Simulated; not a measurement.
# TiGe6Mo, r2SCAN: a self-consistent calculation at fixed positions

Program: an electronic-structure code (development build), plane waves with its own PAW datasets. The cell is a known structure type with other elements put in, then strained and with its atoms displaced. It was generated, and needn't be a real material.

## Input

Lengths are in Å, energies in eV and positions fractional. Keys for the starting density, mixing and convergence are left out.

```yaml
crystal:
  lattice:
    - [-0.008605, 4.622356, 4.659642]
    - [4.62568, 0.006916, 4.644122]
    - [4.621654, 4.60281, 0.010942]
  atoms:
    - { symbol: Ti, position: [0.498443, 0.514381, 0.512346] }
    - { symbol: Ge, position: [0.275818, 0.22998, 0.751684] }
    - { symbol: Ge, position: [0.739313, 0.738086, 0.26968] }
    - { symbol: Ge, position: [0.761323, 0.236281, 0.250791] }
    - { symbol: Ge, position: [0.264005, 0.746491, 0.772419] }
    - { symbol: Ge, position: [0.235652, 0.731717, 0.242077] }
    - { symbol: Ge, position: [0.745213, 0.24229, 0.755326] }
    - { symbol: Mo, position: [0.025294, 0.000381, 0.001179] }
kpoints:
  mp_grid: { grid: [4, 4, 4], shift: [0.5, 0.5, 0.0] }
magnetization:
  spin_polarized: false
scf:
  occupations: { method: fermi_dirac, width: 0.033 }
  lower_state_search: "off"
hamiltonian:
  pseudopotentials: { kind: paw }
  xc: r2scan
basis:
  ecutwfc: 500
```

## Result

- Free energy: -33282.9131 eV per cell, -4160.3641 eV per atom (its zero depends on the PAW datasets)
- Energy extrapolated to zero smearing: -33282.9067 eV per cell
- Valence electrons: 110
- k-points at the start of the run: 32
- Spin: not polarised

Electrons near each atom are the smooth valence density's integral over a sphere (radii in Å: Ti 1.40, Ge 1.40, Mo 1.40). The spheres may overlap, only waves up to 11 Å⁻¹ are summed, and the values aren't ionic charges.

| Atom | Electrons |
|---|---|
| Ti 1 | 11.88 |
| Ge 2 | 13.09 |
| Ge 3 | 12.98 |
| Ge 4 | 12.97 |
| Ge 5 | 13.17 |
| Ge 6 | 13.29 |
| Ge 7 | 12.94 |
| Mo 8 | 13.78 |

Long-wave Fourier components of the smooth valence density, as its integral over the cell times exp(-iG·r), in electrons:

| h k l | d, Å | Re | Im |
|---|---|---|---|
| 1 0 0 | 5.361 | -1.04 | -1.75 |
| 1 1 1 | 5.347 | 5.62 | -0.18 |
| 0 1 0 | 5.337 | 1.97 | 0.93 |
| 0 0 1 | 5.330 | 2.66 | 0.70 |
| 1 1 0 | 4.646 | 43.5 | -1.17 |
| 0 1 1 | 4.628 | 43.6 | 1.52 |
| 1 0 1 | 4.609 | 43.2 | -10.3 |
| 2 1 1 | 3.282 | -3.78 | -10.5 |
| 1 0 -1 | 3.280 | -3.46 | 0.14 |
| 1 2 1 | 3.277 | -4.44 | 0.36 |
| 1 -1 0 | 3.270 | -3.95 | -0.51 |
| 0 1 -1 | 3.263 | -3.47 | -2.22 |
| 1 1 2 | 3.261 | -3.05 | -4.80 |
| 2 1 0 | 2.805 | 4.46 | -1.35 |

This state isn't known to be the ground state.
